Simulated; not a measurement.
# Na7, PBE: a self-consistent calculation at fixed positions

Program: an electronic-structure code (development build), plane waves with its own PAW datasets. The cell is a slab in vacuum. It was generated, and needn't be a real material.

## Input

Lengths are in Å, energies in eV and positions fractional. Keys for the starting density, mixing and convergence are left out.

```yaml
crystal:
  lattice:
    - [3.726621, 0.0, 0.0]
    - [-1.290047, 3.496424, 0.0]
    - [0.0, 0.0, 35.33475718]
  atoms:
    - { symbol: Na, position: [0.775886, 0.692307, 0.24055634] }
    - { symbol: Na, position: [0.261584, 0.258021, 0.33906552] }
    - { symbol: Na, position: [0.809355, 0.812393, 0.41948503] }
    - { symbol: Na, position: [0.311578, 0.318089, 0.50828653] }
    - { symbol: Na, position: [0.881822, 0.754441, 0.58701025] }
    - { symbol: Na, position: [0.446797, 0.33866, 0.6689356] }
    - { symbol: Na, position: [0.869181, 0.951384, 0.75944366] }
kpoints:
  mp_grid: { grid: [5, 5, 1], shift: [0.5, 0.5, 0.0] }
magnetization:
  spin_polarized: false
scf:
  occupations: { method: gaussian, width: 0.0957 }
  lower_state_search: "off"
hamiltonian:
  pseudopotentials: { kind: paw }
  xc: pbe
efield:
  axis: 3
  dipole_correction: true
basis:
  ecutwfc: 420
```

## Result

- Free energy: -10404.3802 eV per cell, -1486.3400 eV per atom (its zero depends on the PAW datasets)
- Energy extrapolated to zero smearing: -10404.3685 eV per cell
- Valence electrons: 63
- k-points at the start of the run: 13
- Spin: not polarised

Electrons near each atom are the smooth valence density's integral over a sphere (radii in Å: Na 1.40). The spheres may overlap, only waves up to 11 Å⁻¹ are summed, and the values aren't ionic charges.

| Atom | Electrons |
|---|---|
| Na 1 | 8.19 |
| Na 2 | 8.20 |
| Na 3 | 8.21 |
| Na 4 | 8.21 |
| Na 5 | 8.22 |
| Na 6 | 8.20 |
| Na 7 | 8.19 |

Long-wave Fourier components of the smooth valence density, as its integral over the cell times exp(-iG·r), in electrons:

| h k l | d, Å | Re | Im |
|---|---|---|---|
| 0 0 1 | 35.335 | -32.6 | 1.01 |
| 0 0 2 | 17.667 | -8.53 | -0.86 |
| 0 0 3 | 11.778 | 5.86 | 0.04 |
| 0 0 4 | 8.834 | 7.13 | -0.13 |
| 0 0 5 | 7.067 | 3.78 | 1.60 |
| 0 0 6 | 5.889 | -7.59 | -2.93 |
| 0 0 7 | 5.048 | -9.01 | 2.43 |
| 0 0 8 | 4.417 | 7.09 | -0.61 |
| 0 0 9 | 3.926 | 14.6 | 0.11 |
| 0 0 10 | 3.534 | -6.56 | -2.91 |
| 0 1 0 | 3.496 | 0.10 | 2.79 |
| 1 0 0 | 3.496 | 3.82 | 7.48 |
| 0 1 1 | 3.479 | 6.12 | 6.65 |
| 0 1 -1 | 3.479 | -0.88 | -2.99 |

This state isn't known to be the ground state.
